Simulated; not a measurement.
# Au2Co4, PBE: a self-consistent calculation at fixed positions

Program: an electronic-structure code (development build), plane waves with its own PAW datasets. The cell is a known structure type with other elements put in, at an estimated volume. It was generated, and needn't be a real material.

## Input

Lengths are in Å, energies in eV and positions fractional. Keys for the starting density, mixing and convergence are left out.

```yaml
crystal:
  lattice:
    - [0.0, 3.367231, 3.367231]
    - [3.367231, 0.0, 3.367231]
    - [3.367231, 3.367231, 0.0]
  atoms:
    - { symbol: Au, position: [0.0, 0.0, 0.0] }
    - { symbol: Au, position: [0.25, 0.25, 0.25] }
    - { symbol: Co, position: [0.625, 0.625, 0.625] }
    - { symbol: Co, position: [0.125, 0.625, 0.625] }
    - { symbol: Co, position: [0.625, 0.625, 0.125] }
    - { symbol: Co, position: [0.625, 0.125, 0.625] }
kpoints:
  mp_grid: { grid: [5, 5, 5], shift: [0.0, 0.0, 0.0] }
magnetization:
  spin_polarized: false
scf:
  occupations: { method: fermi_dirac, width: 0.1176 }
  lower_state_search: "off"
hamiltonian:
  pseudopotentials: { kind: paw }
  xc: pbe
basis:
  ecutwfc: 420
```

## Result

- Free energy: -46801.0996 eV per cell, -7800.1833 eV per atom (its zero depends on the PAW datasets)
- Energy extrapolated to zero smearing: -46800.7626 eV per cell
- Valence electrons: 106
- k-points at the start of the run: 10
- Spin: not polarised

Electrons near each atom are the smooth valence density's integral over a sphere (radii in Å: Au 1.40, Co 1.39). The spheres may overlap, only waves up to 11 Å⁻¹ are summed, and the values aren't ionic charges.

| Atom | Electrons |
|---|---|
| Au 1 | 17.98 |
| Au 2 | 17.98 |
| Co 3 | 16.91 |
| Co 4 | 16.91 |
| Co 5 | 16.91 |
| Co 6 | 16.91 |

Long-wave Fourier components of the smooth valence density, as its integral over the cell times exp(-iG·r), in electrons:

| h k l | d, Å | Re | Im |
|---|---|---|---|
| 0 0 1 | 3.888 | -5.82 | 5.82 |
| 0 1 0 | 3.888 | -5.82 | 5.82 |
| 1 0 0 | 3.888 | -5.82 | 5.82 |
| 1 1 1 | 3.888 | -5.82 | -5.82 |
| 0 1 -1 | 2.381 | 18.2 | 0.00 |
| 1 0 -1 | 2.381 | 18.2 | 0.00 |
| 1 1 2 | 2.381 | 18.2 | 0.00 |
| 1 2 1 | 2.381 | 18.2 | 0.00 |
| 1 -1 0 | 2.381 | 18.2 | 0.00 |
| 2 1 1 | 2.381 | 18.2 | 0.00 |
| 0 1 2 | 2.030 | 20.9 | 20.9 |
| 0 2 1 | 2.030 | 20.9 | 20.9 |
| 1 0 2 | 2.030 | 20.9 | 20.9 |
| 1 1 -1 | 2.030 | 20.9 | -20.9 |

This state isn't known to be the ground state.
